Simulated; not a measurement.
# GaBi, PBE: a self-consistent calculation at fixed positions

Program: an electronic-structure code (development build), plane waves with its own PAW datasets. The cell is a known structure type with other elements put in, then strained and with its atoms displaced. It was generated, and needn't be a real material.

## Input

Lengths are in Å, energies in eV and positions fractional. Keys for the starting density, mixing and convergence are left out.

```yaml
crystal:
  lattice:
    - [0.019537, 3.104295, 3.082213]
    - [3.096328, -0.008834, 3.110584]
    - [3.054328, 3.090666, 0.033166]
  atoms:
    - { symbol: Ga, position: [0.015897, 0.90391, 0.014799] }
    - { symbol: Bi, position: [0.221933, 0.254077, 0.254007] }
kpoints:
  mp_grid: { grid: [5, 5, 5], shift: [0.5, 0.5, 0.0] }
magnetization:
  spin_polarized: false
scf:
  occupations: { method: fermi_dirac }
  lower_state_search: "off"
hamiltonian:
  pseudopotentials: { kind: paw }
  xc: pbe
basis:
  ecutwfc: 420
```

## Result

- Free energy: -16178.7265 eV per cell, -8089.3632 eV per atom (its zero depends on the PAW datasets)
- Energy extrapolated to zero smearing: -16178.7218 eV per cell
- Valence electrons: 28
- k-points at the start of the run: 63
- Spin: not polarised

Electrons near each atom are the smooth valence density's integral over a sphere (radii in Å: Ga 1.40, Bi 1.40). The spheres may overlap, only waves up to 11 Å⁻¹ are summed, and the values aren't ionic charges.

| Atom | Electrons |
|---|---|
| Ga 1 | 12.21 |
| Bi 2 | 13.07 |

Long-wave Fourier components of the smooth valence density, as its integral over the cell times exp(-iG·r), in electrons:

| h k l | d, Å | Re | Im |
|---|---|---|---|
| 0 1 0 | 3.590 | 7.96 | -3.80 |
| 1 1 1 | 3.576 | 7.90 | 13.2 |
| 1 0 0 | 3.546 | 11.4 | -10.1 |
| 0 0 1 | 3.525 | 9.56 | -10.2 |
| 1 0 1 | 3.102 | 0.96 | -2.99 |
| 1 1 0 | 3.079 | 0.02 | 3.22 |
| 0 1 1 | 3.065 | -0.08 | 4.88 |
| 1 2 1 | 2.194 | 8.98 | 6.81 |
| 1 -1 0 | 2.188 | 10.6 | -3.77 |
| 2 1 1 | 2.187 | 12.0 | 3.80 |
| 0 1 -1 | 2.183 | 10.7 | 4.73 |
| 1 1 2 | 2.172 | 12.0 | 2.82 |
| 1 0 -1 | 2.151 | 12.2 | 0.94 |
| 1 -1 1 | 1.874 | 5.20 | -8.39 |

This state isn't known to be the ground state.
